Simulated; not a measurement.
# Pt3Ge3Sr3, PBE: a self-consistent calculation at fixed positions

Program: an electronic-structure code (development build), plane waves with its own PAW datasets. The cell is a known structure type with other elements put in, at an estimated volume. It was generated, and needn't be a real material.

## Input

Lengths are in Å, energies in eV and positions fractional. Keys for the starting density, mixing and convergence are left out.

```yaml
crystal:
  lattice:
    - [3.723419, 6.449151, 0.0]
    - [-3.723419, 6.449151, 0.0]
    - [0.0, 0.0, 3.851745]
  atoms:
    - { symbol: Pt, position: [0.0, 0.0, 0.5] }
    - { symbol: Ge, position: [0.245, 0.755, 0.0] }
    - { symbol: Ge, position: [0.755, 0.0, 0.0] }
    - { symbol: Ge, position: [0.0, 0.245, 0.0] }
    - { symbol: Sr, position: [0.585, 0.415, 0.5] }
    - { symbol: Sr, position: [0.415, 0.0, 0.5] }
    - { symbol: Sr, position: [0.0, 0.585, 0.5] }
    - { symbol: Pt, position: [0.3333, 0.3334, 0.0] }
    - { symbol: Pt, position: [0.6667, 0.6666, 0.0] }
kpoints:
  mp_grid: { grid: [3, 3, 5], shift: [0.0, 0.0, 0.0] }
magnetization:
  spin_polarized: false
scf:
  occupations: { method: fermi_dirac }
  lower_state_search: "off"
hamiltonian:
  pseudopotentials: { kind: paw }
  xc: pbe
basis:
  ecutwfc: 420
```

## Result

- Free energy: -61092.4115 eV per cell, -6788.0457 eV per atom (its zero depends on the PAW datasets)
- Energy extrapolated to zero smearing: -61092.3524 eV per cell
- Valence electrons: 126
- k-points at the start of the run: 12
- Spin: not polarised

Electrons near each atom are the smooth valence density's integral over a sphere (radii in Å: Pt 1.40, Ge 1.40, Sr 1.40). The spheres may overlap, only waves up to 11 Å⁻¹ are summed, and the values aren't ionic charges.

| Atom | Electrons |
|---|---|
| Pt 1 | 17.13 |
| Ge 2 | 12.90 |
| Ge 3 | 12.90 |
| Ge 4 | 12.90 |
| Sr 5 | 8.25 |
| Sr 6 | 8.25 |
| Sr 7 | 8.25 |
| Pt 8 | 17.05 |
| Pt 9 | 17.05 |

Long-wave Fourier components of the smooth valence density, as its integral over the cell times exp(-iG·r), in electrons:

| h k l | d, Å | Re | Im |
|---|---|---|---|
| 1 1 0 | 6.449 | 7.57 | 0.00 |
| 1 0 0 | 6.449 | 7.57 | 0.00 |
| 0 1 0 | 6.449 | 7.55 | 0.00 |
| 0 0 1 | 3.852 | 28.1 | 0.00 |
| 2 1 0 | 3.723 | 21.3 | -9.77 |
| 1 2 0 | 3.723 | 21.3 | 9.77 |
| 1 -1 0 | 3.723 | 21.3 | 9.77 |
| 1 0 1 | 3.307 | -9.22 | 0.00 |
| 1 0 -1 | 3.307 | -9.22 | 0.00 |
| 1 1 1 | 3.307 | -9.22 | 0.00 |
| 1 1 -1 | 3.307 | -9.22 | 0.00 |
| 0 1 1 | 3.307 | -9.23 | 0.00 |
| 0 1 -1 | 3.307 | -9.23 | 0.00 |
| 2 2 0 | 3.225 | -0.16 | 0.00 |

This state isn't known to be the ground state.
